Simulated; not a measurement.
# Bi2YIPt4, LDA with spin-orbit coupling: a self-consistent calculation at fixed positions

Program: an electronic-structure code (development build), plane waves with its own PAW datasets. The cell is a known structure type with other elements put in, at an estimated volume. It was generated, and needn't be a real material.

## Input

Lengths are in Å, energies in eV and positions fractional. Keys for the starting density, mixing and convergence are left out.

```yaml
crystal:
  lattice:
    - [4.160221, 0.0, 0.0]
    - [0.0, 4.160221, 0.0]
    - [0.0, 0.0, 10.195354]
  atoms:
    - { symbol: Bi, position: [0.5, 0.5, 0.7414] }
    - { symbol: Bi, position: [0.5, 0.5, 0.2586] }
    - { symbol: "Y", position: [0.0, 0.0, 0.0] }
    - { symbol: I, position: [0.0, 0.0, 0.5] }
    - { symbol: Pt, position: [0.5, 0.0, 0.858] }
    - { symbol: Pt, position: [0.0, 0.5, 0.858] }
    - { symbol: Pt, position: [0.5, 0.0, 0.142] }
    - { symbol: Pt, position: [0.0, 0.5, 0.142] }
kpoints:
  mp_grid: { grid: [4, 4, 2], shift: [0.0, 0.0, 0.5] }
magnetization:
  noncollinear: true
  spin_orbit: true
scf:
  occupations: { method: fermi_dirac, width: 0.0939 }
hamiltonian:
  pseudopotentials: { kind: paw_fr }
  xc: lda
basis:
  ecutwfc: 420
```

## Result

- Free energy: -84463.9257 eV per cell, -10557.9907 eV per atom (its zero depends on the PAW datasets)
- Energy extrapolated to zero smearing: -84463.8464 eV per cell
- Valence electrons: 130
- k-points at the start of the run: 6
- Spin: spinor wavefunctions, with every site's spin moment under 0.01 μB

Electrons near each atom are the smooth valence density's integral over a sphere (radii in Å: Bi 1.40, Y 1.40, I 1.40, Pt 1.40). The spheres may overlap, only waves up to 11 Å⁻¹ are summed, and the values aren't ionic charges.

| Atom | Electrons |
|---|---|
| Bi 1 | 13.61 |
| Bi 2 | 13.61 |
| Y 3 | 10.02 |
| I 4 | 15.02 |
| Pt 5 | 17.56 |
| Pt 6 | 17.56 |
| Pt 7 | 17.56 |
| Pt 8 | 17.56 |

Long-wave Fourier components of the smooth valence density, as its integral over the cell times exp(-iG·r), in electrons:

| h k l | d, Å | Re | Im |
|---|---|---|---|
| 0 0 1 | 10.195 | 35.5 | 0.00 |
| 0 0 2 | 5.098 | -13.6 | 0.00 |
| 0 1 0 | 4.160 | -0.75 | 0.00 |
| 1 0 0 | 4.160 | -0.75 | 0.00 |
| 0 1 1 | 3.852 | -4.23 | 0.00 |
| 0 1 -1 | 3.852 | -4.23 | 0.00 |
| 1 0 1 | 3.852 | -4.23 | 0.00 |
| 1 0 -1 | 3.852 | -4.23 | 0.00 |
| 0 0 3 | 3.398 | -45.3 | 0.00 |
| 0 1 2 | 3.223 | 33.3 | 0.00 |
| 0 1 -2 | 3.223 | 33.3 | 0.00 |
| 1 0 2 | 3.223 | 33.3 | 0.00 |
| 1 0 -2 | 3.223 | 33.3 | 0.00 |
| 1 1 0 | 2.942 | -12.0 | 0.00 |

This state isn't known to be the ground state.
